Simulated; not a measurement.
# Rh2TbGa2, PBE +U: a self-consistent calculation at fixed positions

Program: an electronic-structure code (development build), plane waves with its own PAW datasets. The cell is a known structure type with other elements put in, then strained and with its atoms displaced. It was generated, and needn't be a real material.

## Input

Lengths are in Å, energies in eV and positions fractional. Keys for the starting density, mixing and convergence are left out.

```yaml
crystal:
  lattice:
    - [0.033656, 3.951367, 0.087044]
    - [4.058862, 0.033656, -0.10502]
    - [2.177725, 1.883548, -5.053038]
  atoms:
    - { symbol: Rh, position: [0.737381, 0.263282, 0.516771], spin: 5.0 }
    - { symbol: Rh, position: [0.254897, 0.731638, 0.499054], spin: 0.42 }
    - { symbol: Tb, position: [0.993831, 0.985599, 0.00672], spin: 5.79 }
    - { symbol: Ga, position: [0.391555, 0.416633, 0.233773] }
    - { symbol: Ga, position: [0.628075, 0.63458, 0.755898] }
kpoints:
  mp_grid: { grid: [5, 5, 4], shift: [0.5, 0.5, 0.5] }
magnetization:
  spin_polarized: true
scf:
  occupations: { method: fermi_dirac, width: 0.0245 }
  lower_state_search: "off"
hamiltonian:
  pseudopotentials: { kind: paw }
  xc: pbe
  hubbard:
    projectors: all-electron-ortho-atomic
    sites:
      - { species: Rh, l: d, u_eff: 2.46 }
      - { species: Tb, l: f, u_eff: 2.64 }
basis:
  ecutwfc: 420
```

## Result

- Free energy: -30314.9837 eV per cell, -6062.9967 eV per atom (its zero depends on the PAW datasets)
- Valence electrons: 79
- Spin: collinear
- Total spin moment of the cell: about 6.2 μB

Electrons near each atom are the smooth valence density's integral over a sphere (radii in Å: Rh 1.40, Tb 1.40, Ga 1.40). The spheres may overlap, only waves up to 11 Å⁻¹ are summed, and the values aren't ionic charges. The spin moments are the program's own, from other spheres that don't overlap.

| Atom | Electrons | Spin moment, μB |
|---|---|---|
| Rh 1 | 16.64 | -0.01 |
| Rh 2 | 16.67 | 0.00 |
| Tb 3 | 16.74 | 6.03 |
| Ga 4 | 12.72 | 0.00 |
| Ga 5 | 12.84 | 0.00 |

Long-wave Fourier components of the smooth valence density, as its integral over the cell times exp(-iG·r), in electrons:

| h k l | d, Å | Re | Im |
|---|---|---|---|
| 0 0 1 | 5.035 | -11.7 | 0.83 |
| 0 1 1 | 3.831 | 3.57 | 2.33 |
| 1 0 0 | 3.732 | -2.96 | 1.40 |
| 0 1 0 | 3.694 | -4.71 | 3.67 |
| 1 0 1 | 3.622 | -1.44 | 0.39 |
| 1 1 1 | 2.855 | 7.76 | -2.20 |
| 1 -1 0 | 2.803 | 8.18 | 1.02 |
| 0 1 2 | 2.655 | 17.8 | -0.70 |
| 1 0 -1 | 2.615 | 22.6 | 0.00 |
| 1 -1 -1 | 2.522 | 27.8 | 0.94 |
| 0 1 -1 | 2.521 | 19.8 | -0.45 |
| 0 0 2 | 2.518 | 11.5 | -3.68 |
| 1 0 2 | 2.503 | 21.1 | -0.48 |
| 1 1 2 | 2.489 | 27.3 | -0.59 |

This state isn't known to be the ground state. An open f shell has many self-consistent states, and a run often ends in a higher one.
